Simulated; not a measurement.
# Se4Nb2Na2, PBE +U with spin-orbit coupling: a self-consistent calculation at fixed positions

Program: an electronic-structure code (development build), plane waves with its own PAW datasets. The cell is strained, with displaced atoms. It was generated, and needn't be a real material.

## Input

Lengths are in Å, energies in eV and positions fractional. Keys for the starting density, mixing and convergence are left out.

```yaml
crystal:
  lattice:
    - [1.746868, 3.048172, 0.00118]
    - [-1.752646, 3.051508, -0.00076]
    - [0.008578, 0.001071, 15.442753]
  atoms:
    - { symbol: Se, position: [0.370774, 0.330123, 0.141301] }
    - { symbol: Se, position: [0.692366, 0.710284, 0.643199] }
    - { symbol: Se, position: [0.359798, 0.31609, 0.353044] }
    - { symbol: Se, position: [0.671872, 0.653569, 0.848867] }
    - { symbol: Nb, position: [0.985491, 0.006617, 0.248067], spin: 1, spin_axis: [0.00056, 7.0e-05, 1.0] }
    - { symbol: Nb, position: [0.994122, 0.997987, 0.754428], spin: -1, spin_axis: [0.00056, 7.0e-05, 1.0] }
    - { symbol: Na, position: [0.073091, 0.910281, 0.989897] }
    - { symbol: Na, position: [0.960848, 0.015769, 0.512619] }
kpoints:
  mp_grid: { grid: [6, 6, 2], shift: [0.0, 0.5, 0.5] }
magnetization:
  noncollinear: true
  spin_orbit: true
scf:
  occupations: { method: methfessel_paxton, width: 0.255 }
hamiltonian:
  pseudopotentials: { kind: paw_fr }
  xc: pbe
  hubbard:
    projectors: all-electron-ortho-atomic
    sites: [{ species: Nb, l: d, u: 1.71, j: 0.46 }]
total_charge: -1
basis:
  ecutwfc: 420
```

## Result

- Free energy: -33949.0528 eV per cell, -4243.6316 eV per atom (its zero depends on the PAW datasets)
- Energy extrapolated to zero smearing: -33949.0558 eV per cell
- Valence electrons: 109
- k-points at the start of the run: 72
- Spin: spinor wavefunctions, with every site's spin moment under 0.01 μB

Electrons near each atom are the smooth valence density's integral over a sphere (radii in Å: Se 1.40, Nb 1.40, Na 1.40). The spheres may overlap, only waves up to 11 Å⁻¹ are summed, and the values aren't ionic charges.

| Atom | Electrons |
|---|---|
| Se 1 | 15.29 |
| Se 2 | 15.30 |
| Se 3 | 15.29 |
| Se 4 | 15.47 |
| Nb 5 | 11.53 |
| Nb 6 | 11.63 |
| Na 7 | 8.35 |
| Na 8 | 8.38 |

Eigenvalues of the Hubbard occupation matrices (spin and orbital together):

- Nb 5 4d: 0.35 0.35 0.39 0.39 0.44 0.44 0.50 0.50 0.56 0.56
- Nb 6 4d: 0.36 0.36 0.38 0.38 0.46 0.46 0.50 0.50 0.58 0.58

Long-wave Fourier components of the smooth valence density, as its integral over the cell times exp(-iG·r), in electrons:

| h k l | d, Å | Re | Im |
|---|---|---|---|
| 0 0 1 | 15.443 | 0.32 | 1.61 |
| 0 0 2 | 7.721 | -22.0 | -0.58 |
| 0 0 3 | 5.148 | -1.27 | 1.89 |
| 0 0 4 | 3.861 | -12.4 | -4.71 |
| 0 0 5 | 3.088 | 2.43 | 4.44 |
| 1 1 0 | 3.050 | 4.70 | 6.57 |
| 0 1 0 | 3.038 | 7.33 | 2.74 |
| 1 0 0 | 3.033 | 2.51 | 3.09 |
| 1 1 1 | 2.992 | 32.3 | -4.97 |
| 1 1 -1 | 2.992 | -24.6 | 2.26 |
| 0 1 -1 | 2.981 | 28.0 | 1.51 |
| 0 1 1 | 2.980 | -34.7 | 4.18 |
| 1 0 1 | 2.977 | -29.4 | -0.10 |
| 1 0 -1 | 2.975 | 26.7 | -10.2 |

This state isn't known to be the ground state.
